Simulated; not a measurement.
# ScN, PBE: a self-consistent calculation at fixed positions

Program: an electronic-structure code (development build), plane waves with its own PAW datasets. The cell is strained, with displaced atoms. It was generated, and needn't be a real material.

## Input

Lengths are in Å, energies in eV and positions fractional. Keys for the starting density, mixing and convergence are left out.

```yaml
crystal:
  lattice:
    - [0.053637, 2.310195, 2.258167]
    - [2.355466, 0.01854, 2.293264]
    - [2.331596, 2.321422, 0.04241]
  atoms:
    - { symbol: Sc, position: [0.035806, 0.973432, 0.019904] }
    - { symbol: "N", position: [0.456969, 0.553532, 0.410461] }
kpoints:
  mp_grid: { grid: [7, 7, 7], shift: [0.5, 0.5, 0.0] }
magnetization:
  spin_polarized: false
scf:
  occupations: { method: fermi_dirac }
  lower_state_search: "off"
hamiltonian:
  pseudopotentials: { kind: paw }
  xc: pbe
basis:
  ecutwfc: 420
```

## Result

- Free energy: -2523.0865 eV per cell, -1261.5433 eV per atom (its zero depends on the PAW datasets)
- Energy extrapolated to zero smearing: -2523.0865 eV per cell
- Valence electrons: 16
- k-points at the start of the run: 172
- Spin: not polarised

Electrons near each atom are the smooth valence density's integral over a sphere (radii in Å: Sc 1.40, N 1.02). The spheres may overlap, only waves up to 11 Å⁻¹ are summed, and the values aren't ionic charges.

| Atom | Electrons |
|---|---|
| Sc 1 | 10.14 |
| N 2 | 4.95 |

Long-wave Fourier components of the smooth valence density, as the integral over the cell of the density times exp(-iG·r), in electrons:

| h k l | d, Å | Re | Im |
|---|---|---|---|
| 1 1 1 | 2.691 | 2.87 | -2.59 |
| 0 1 0 | 2.662 | 2.66 | 2.00 |
| 0 0 1 | 2.624 | 2.98 | -2.38 |
| 1 0 0 | 2.608 | 2.50 | -2.08 |
| 0 1 1 | 2.316 | 7.57 | 0.82 |
| 1 0 1 | 2.306 | 6.32 | 0.35 |
| 1 1 0 | 2.253 | 7.35 | -0.45 |
| 1 1 2 | 1.645 | 3.40 | 0.29 |
| 1 2 1 | 1.643 | 4.24 | 0.17 |
| 1 -1 0 | 1.624 | 3.64 | -0.32 |
| 2 1 1 | 1.614 | 3.44 | -0.21 |
| 0 1 -1 | 1.609 | 3.41 | -0.19 |
| 1 0 -1 | 1.588 | 3.87 | -0.62 |
| 1 2 2 | 1.411 | 1.44 | -0.85 |

This state isn't known to be the ground state.
